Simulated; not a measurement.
# Eu2Os3B5, PBE +U: a self-consistent calculation at fixed positions

Program: an electronic-structure code (development build), plane waves with its own PAW datasets. The cell is strained, with displaced atoms. It was generated, and needn't be a real material.

## Input

Lengths are in Å, energies in eV and positions fractional. Keys for the starting density, mixing and convergence are left out.

```yaml
crystal:
  lattice:
    - [-0.019522, 4.176144, -0.037963]
    - [0.594664, -2.14071, 5.380229]
    - [6.832141, -2.119866, -0.081787]
  atoms:
    - { symbol: Eu, position: [0.057679, 0.438412, 0.232237] }
    - { symbol: Eu, position: [0.380629, 0.553235, 0.756008] }
    - { symbol: Os, position: [0.874034, 0.873907, 0.402244] }
    - { symbol: Os, position: [0.603031, 0.131074, 0.603318] }
    - { symbol: B, position: [0.465802, 0.067256, 0.88254] }
    - { symbol: B, position: [0.529736, 0.939124, 0.122763] }
    - { symbol: Os, position: [0.988972, 0.003744, 0.002234] }
    - { symbol: B, position: [0.723829, 0.497423, 0.496539] }
    - { symbol: B, position: [0.364321, 0.979033, 0.314921] }
    - { symbol: B, position: [0.072161, 0.027513, 0.688841] }
kpoints:
  mp_grid: { grid: [5, 4, 3], shift: [0.5, 0.0, 0.0] }
magnetization:
  spin_polarized: true
scf:
  occupations: { method: cold, width: 0.0273 }
hamiltonian:
  pseudopotentials: { kind: paw }
  xc: pbe
  hubbard:
    projectors: all-electron-ortho-atomic
    sites: [{ species: Eu, l: f, u_eff: 5.28 }]
basis:
  ecutwfc: 420
```

## Result

- Free energy: -52468.6899 eV per cell, -5246.8690 eV per atom (its zero depends on the PAW datasets)
- Energy extrapolated to zero smearing: -52468.6900 eV per cell
- Valence electrons: 97
- k-points at the start of the run: 31
- Spin: collinear
- Total spin moment of the cell: about 14.0 μB

Electrons near each atom are the smooth valence density's integral over a sphere (radii in Å: Eu 1.40, Os 1.40, B 1.15). The spheres may overlap, only waves up to 11 Å⁻¹ are summed, and the values aren't ionic charges. The spin moments are the program's own, from other spheres that don't overlap.

| Atom | Electrons | Spin moment, μB |
|---|---|---|
| Eu 1 | 14.91 | 6.80 |
| Eu 2 | 14.91 | 6.79 |
| Os 3 | 15.15 | -0.02 |
| Os 4 | 15.17 | -0.02 |
| B 5 | 3.23 | 0.00 |
| B 6 | 3.23 | 0.00 |
| Os 7 | 14.98 | -0.05 |
| B 8 | 2.98 | 0.01 |
| B 9 | 3.05 | 0.00 |
| B 10 | 3.09 | 0.00 |

Long-wave Fourier components of the smooth valence density, as its integral over the cell times exp(-iG·r), in electrons:

| h k l | d, Å | Re | Im |
|---|---|---|---|
| 0 0 1 | 6.793 | -7.40 | 0.19 |
| 0 1 0 | 5.369 | 12.3 | -1.50 |
| 0 1 1 | 4.418 | 3.51 | -1.07 |
| 0 1 -1 | 4.032 | -2.71 | -0.23 |
| 1 -1 -1 | 3.805 | 7.88 | 2.54 |
| 1 0 0 | 3.746 | 8.91 | 2.87 |
| 1 -1 0 | 3.722 | 5.76 | 13.5 |
| 1 0 -1 | 3.694 | 5.76 | 13.6 |
| 0 0 2 | 3.397 | -5.45 | -1.98 |
| 1 -1 -2 | 3.024 | 10.7 | -32.8 |
| 0 1 2 | 3.000 | 15.1 | 1.63 |
| 1 0 1 | 2.981 | 12.1 | -32.7 |
| 1 -1 1 | 2.904 | 5.53 | 8.00 |
| 1 0 -2 | 2.903 | 6.80 | 7.99 |

This state isn't known to be the ground state.
